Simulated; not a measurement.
# MoKRb2F6, a composed functional: a self-consistent calculation at fixed positions

Program: an electronic-structure code (development build), plane waves with its own PAW datasets. The cell matches entry 1527539 of the Crystallography Open Database, at 0.979 times its volume per atom.

## Input

Lengths are in Å, energies in eV and positions fractional. Keys for the starting density, mixing and convergence are left out.

```yaml
crystal:
  lattice:
    - [0.0, 4.42362963, 4.42362963]
    - [4.42362963, 0.0, 4.42362963]
    - [4.42362963, 4.42362963, 0.0]
  atoms:
    - { symbol: Mo, position: [0.0, 0.0, 0.0] }
    - { symbol: K, position: [0.5, 0.5, 0.5] }
    - { symbol: Rb, position: [0.25, 0.25, 0.25] }
    - { symbol: Rb, position: [0.75, 0.75, 0.75] }
    - { symbol: F, position: [0.773, 0.227, 0.227] }
    - { symbol: F, position: [0.227, 0.773, 0.227] }
    - { symbol: F, position: [0.227, 0.773, 0.773] }
    - { symbol: F, position: [0.773, 0.227, 0.773] }
    - { symbol: F, position: [0.227, 0.227, 0.773] }
    - { symbol: F, position: [0.773, 0.773, 0.227] }
kpoints:
  mp_grid: { grid: [4, 4, 4], shift: [0.0, 0.0, 0.0] }
magnetization:
  spin_polarized: false
scf:
  occupations: { method: fermi_dirac }
  lower_state_search: "off"
hamiltonian:
  pseudopotentials: { kind: paw }
  xc: { exchange: { slater: 0.34, rpw86: 0.66 }, correlation: pbesol }
basis:
  ecutwfc: 420
```

## Result

- Free energy: -17817.1503 eV per cell, -1781.7150 eV per atom (its zero depends on the PAW datasets)
- Energy extrapolated to zero smearing: -17816.9498 eV per cell
- Valence electrons: 83
- k-points at the start of the run: 8
- Spin: not polarised

Electrons near each atom are the smooth valence density's integral over a sphere (radii in Å: Mo 1.40, K 1.40, Rb 1.40, F 0.96). The spheres may overlap, only waves up to 11 Å⁻¹ are summed, and the values aren't ionic charges.

| Atom | Electrons |
|---|---|
| Mo 1 | 13.10 |
| K 2 | 8.00 |
| Rb 3 | 7.43 |
| Rb 4 | 7.43 |
| F 5 | 6.71 |
| F 6 | 6.71 |
| F 7 | 6.71 |
| F 8 | 6.71 |
| F 9 | 6.71 |
| F 10 | 6.71 |

Long-wave Fourier components of the smooth valence density, as its integral over the cell times exp(-iG·r), in electrons:

| h k l | d, Å | Re | Im |
|---|---|---|---|
| 0 0 1 | 5.108 | 9.49 | 0.00 |
| 0 1 0 | 5.108 | 9.49 | 0.00 |
| 1 0 0 | 5.108 | 9.49 | 0.00 |
| 1 1 1 | 5.108 | 9.49 | 0.00 |
| 0 1 1 | 4.424 | 18.1 | 0.00 |
| 1 0 1 | 4.424 | 18.1 | 0.00 |
| 1 1 0 | 4.424 | 18.1 | 0.00 |
| 0 1 -1 | 3.128 | 11.7 | 0.00 |
| 1 0 -1 | 3.128 | 11.7 | 0.00 |
| 1 1 2 | 3.128 | 11.7 | 0.00 |
| 1 2 1 | 3.128 | 11.7 | 0.00 |
| 1 -1 0 | 3.128 | 11.7 | 0.00 |
| 2 1 1 | 3.128 | 11.7 | 0.00 |
| 0 1 2 | 2.667 | 0.89 | 0.00 |

This state isn't known to be the ground state.
